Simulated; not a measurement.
# Se2Os2Cu2, PBE0: a self-consistent calculation at fixed positions

Program: an electronic-structure code (development build), plane waves with its own PAW datasets. The cell is a known structure type with other elements put in, then strained and with its atoms displaced. It was generated, and needn't be a real material.

## Input

Lengths are in Å, energies in eV and positions fractional. Keys for the starting density, mixing and convergence are left out.

```yaml
crystal:
  lattice:
    - [3.923491, 0.018386, 0.030274]
    - [0.018386, 3.931125, 0.01052]
    - [0.050359, 0.017499, 6.543943]
  atoms:
    - { symbol: Se, position: [0.2876, 0.219291, 0.713583] }
    - { symbol: Se, position: [0.759623, 0.739212, 0.267823] }
    - { symbol: Os, position: [0.240016, 0.224686, 0.159286] }
    - { symbol: Os, position: [0.788526, 0.73651, 0.882409] }
    - { symbol: Cu, position: [0.714057, 0.248025, 0.454873] }
    - { symbol: Cu, position: [0.206066, 0.695561, 0.483629] }
kpoints:
  mp_grid: { grid: [3, 3, 2], shift: [0, 0, 0] }
magnetization:
  spin_polarized: false
scf:
  occupations: { method: gaussian, width: 0.1332 }
hamiltonian:
  pseudopotentials: { kind: paw }
  xc: pbe0
basis:
  ecutwfc: 420
```

## Result

The hybrid ran on the mesh above. Its free energy and density were then corrected to a 5×5×3 mesh, by adding the change that a PBE run showed between the two meshes.

- Free energy: -46948.3709 eV per cell, -7824.7285 eV per atom (its zero depends on the PAW datasets)
- Valence electrons: 102
- k-points at the start of the run: 10
- Spin: not polarised

Electrons near each atom are the smooth valence density's integral over a sphere (radii in Å: Se 1.40, Os 1.40, Cu 1.40). The spheres may overlap, only waves up to 11 Å⁻¹ are summed, and the values aren't ionic charges.

| Atom | Electrons |
|---|---|
| Se 1 | 15.00 |
| Se 2 | 15.33 |
| Os 3 | 14.47 |
| Os 4 | 14.38 |
| Cu 5 | 18.93 |
| Cu 6 | 18.84 |

Long-wave Fourier components of the smooth valence density, as its integral over the cell times exp(-iG·r), in electrons:

| h k l | d, Å | Re | Im |
|---|---|---|---|
| 0 0 1 | 6.543 | -21.7 | -9.48 |
| 0 1 0 | 3.931 | -2.83 | -0.69 |
| 1 0 0 | 3.923 | 2.07 | 0.16 |
| 1 0 1 | 3.388 | 11.8 | 1.74 |
| 0 1 1 | 3.377 | 9.28 | 5.24 |
| 0 1 -1 | 3.362 | 0.23 | 2.24 |
| 1 0 -1 | 3.342 | -8.14 | 5.13 |
| 0 0 2 | 3.272 | 3.12 | 9.61 |
| 1 1 0 | 2.790 | -11.7 | 11.4 |
| 1 -1 0 | 2.764 | 7.68 | -11.0 |
| 1 1 1 | 2.580 | -30.7 | -14.4 |
| 1 1 -1 | 2.553 | -28.6 | -7.56 |
| 1 -1 1 | 2.553 | 35.1 | 3.35 |
| 1 -1 -1 | 2.540 | 29.1 | -1.77 |

This state isn't known to be the ground state.
